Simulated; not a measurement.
# Nd2O2Cl2, a composed functional: a self-consistent calculation at fixed positions

Program: an electronic-structure code (development build), plane waves with its own PAW datasets. The cell is a known structure type with other elements put in, at an estimated volume. It was generated, and needn't be a real material.

## Input

Lengths are in Å, energies in eV and positions fractional. Keys for the starting density, mixing and convergence are left out.

```yaml
crystal:
  lattice:
    - [4.49274428, 0.0, 0.0]
    - [0.0, 4.49274428, 0.0]
    - [0.0, 0.0, 6.42667785]
  atoms:
    - { symbol: Nd, position: [0.0, 0.5, 0.778], spin: 3.0 }
    - { symbol: Nd, position: [0.5, 0.0, 0.222], spin: 3.0 }
    - { symbol: O, position: [0.0, 0.0, 0.5], spin: 0.0 }
    - { symbol: O, position: [0.5, 0.5, 0.5], spin: 0.0 }
    - { symbol: Cl, position: [0.0, 0.0, 0.0], spin: 0.0 }
    - { symbol: Cl, position: [0.5, 0.5, 0.0], spin: 0.0 }
kpoints:
  mp_grid: { grid: [2, 2, 2], shift: [0, 0, 0] }
magnetization:
  spin_polarized: true
scf:
  occupations: { method: fermi_dirac }
hamiltonian:
  pseudopotentials: { kind: paw }
  xc:
    exchange: pbe
    correlation: pbe
    exx: [{ coeff: 0.351, omega: 0.931 }, { coeff: 0.085 }]
basis:
  ecutwfc: 420
```

## Result

The hybrid ran on the mesh above. Its free energy and density were then corrected to a 4×4×3 mesh, by adding the change that a PBE run showed between the two meshes.

- Free energy: -17968.7881 eV per cell, -2994.7980 eV per atom (its zero depends on the PAW datasets)
- Valence electrons: 54
- Spin: collinear
- Total spin moment of the cell: about 6.0 μB

Electrons near each atom are the smooth valence density's integral over a sphere (radii in Å: Nd 1.40, O 0.95, Cl 1.28). The spheres may overlap, only waves up to 11 Å⁻¹ are summed, and the values aren't ionic charges. The spin moments are the program's own, from other spheres that don't overlap.

| Atom | Electrons | Spin moment, μB |
|---|---|---|
| Nd 1 | 11.36 | 3.02 |
| Nd 2 | 11.36 | 3.02 |
| O 3 | 5.45 | -0.14 |
| O 4 | 5.45 | -0.14 |
| Cl 5 | 6.46 | -0.01 |
| Cl 6 | 6.46 | -0.01 |

Long-wave Fourier components of the smooth valence density, as its integral over the cell times exp(-iG·r), in electrons:

| h k l | d, Å | Re | Im |
|---|---|---|---|
| 0 0 1 | 6.427 | 3.91 | 0.00 |
| 0 1 1 | 3.682 | 0.00 | -15.9 |
| 0 1 -1 | 3.682 | 0.00 | 15.9 |
| 1 0 1 | 3.682 | 0.00 | 15.9 |
| 1 0 -1 | 3.682 | 0.00 | -15.9 |
| 0 0 2 | 3.213 | 4.23 | 0.00 |
| 1 1 0 | 3.177 | 3.25 | 0.00 |
| 1 -1 0 | 3.177 | 3.25 | 0.00 |
| 1 1 1 | 2.848 | -4.37 | 0.00 |
| 1 1 -1 | 2.848 | -4.37 | 0.00 |
| 1 -1 1 | 2.848 | -4.37 | 0.00 |
| 1 -1 -1 | 2.848 | -4.37 | 0.00 |
| 0 1 2 | 2.614 | 0.00 | -4.05 |
| 0 1 -2 | 2.614 | 0.00 | 4.05 |

This state isn't known to be the ground state. An open f shell has many self-consistent states, and a run often ends in a higher one.
